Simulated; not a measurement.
# Pt2CdSr2, a composed functional: a self-consistent calculation at fixed positions

Program: an electronic-structure code (development build), plane waves with its own PAW datasets. The cell is strained, with displaced atoms. It was generated, and needn't be a real material.

## Input

Lengths are in Å, energies in eV and positions fractional. Keys for the starting density, mixing and convergence are left out.

```yaml
crystal:
  lattice:
    - [-2.26544, 2.953671, 4.572471]
    - [4.537123, -0.004365, 0.005918]
    - [2.259759, 2.965733, -4.583083]
  atoms:
    - { symbol: Pt, position: [0.727907, 0.530183, 0.69169] }
    - { symbol: Pt, position: [0.277534, 0.489121, 0.26602] }
    - { symbol: Cd, position: [0.957645, 0.973519, 0.944946] }
    - { symbol: Sr, position: [0.748656, 0.262095, 0.289676] }
    - { symbol: Sr, position: [0.333465, 0.845901, 0.691148] }
kpoints:
  mp_grid: { grid: [4, 5, 4], shift: [0.0, 0.5, 0.5] }
magnetization:
  spin_polarized: false
scf:
  occupations: { method: fermi_dirac }
  lower_state_search: "off"
hamiltonian:
  pseudopotentials: { kind: paw }
  xc: { exchange: r2scan, correlation: pbe }
basis:
  ecutwfc: 500
```

## Result

- Free energy: -40449.9968 eV per cell, -8089.9994 eV per atom (its zero depends on the PAW datasets)
- Energy extrapolated to zero smearing: -40449.9626 eV per cell
- Valence electrons: 76
- k-points at the start of the run: 40
- Spin: not polarised

Electrons near each atom are the smooth valence density's integral over a sphere (radii in Å: Pt 1.40, Cd 1.40, Sr 1.40). The spheres may overlap, only waves up to 11 Å⁻¹ are summed, and the values aren't ionic charges.

| Atom | Electrons |
|---|---|
| Pt 1 | 17.11 |
| Pt 2 | 17.01 |
| Cd 3 | 18.92 |
| Sr 4 | 8.10 |
| Sr 5 | 8.10 |

Long-wave Fourier components of the smooth valence density, as its integral over the cell times exp(-iG·r), in electrons:

| h k l | d, Å | Re | Im |
|---|---|---|---|
| 0 0 1 | 4.980 | 4.80 | 4.59 |
| 1 0 0 | 4.964 | 8.18 | 5.52 |
| 1 0 -1 | 4.581 | 34.4 | -2.06 |
| 0 1 0 | 4.070 | -8.36 | 3.18 |
| 1 -1 -1 | 4.062 | -7.97 | -1.34 |
| 1 -1 0 | 3.604 | 10.8 | 0.93 |
| 0 1 1 | 3.598 | 4.86 | 10.6 |
| 1 0 1 | 2.960 | 0.07 | 3.59 |
| 0 1 -1 | 2.838 | 26.6 | -6.54 |
| 1 -1 -2 | 2.829 | 21.4 | -8.31 |
| 1 1 0 | 2.829 | 18.4 | 1.23 |
| 2 -1 -1 | 2.827 | 24.1 | -1.85 |
| 1 0 -2 | 2.718 | 11.5 | -5.81 |
| 2 0 -1 | 2.710 | 15.9 | -0.72 |

This state isn't known to be the ground state.
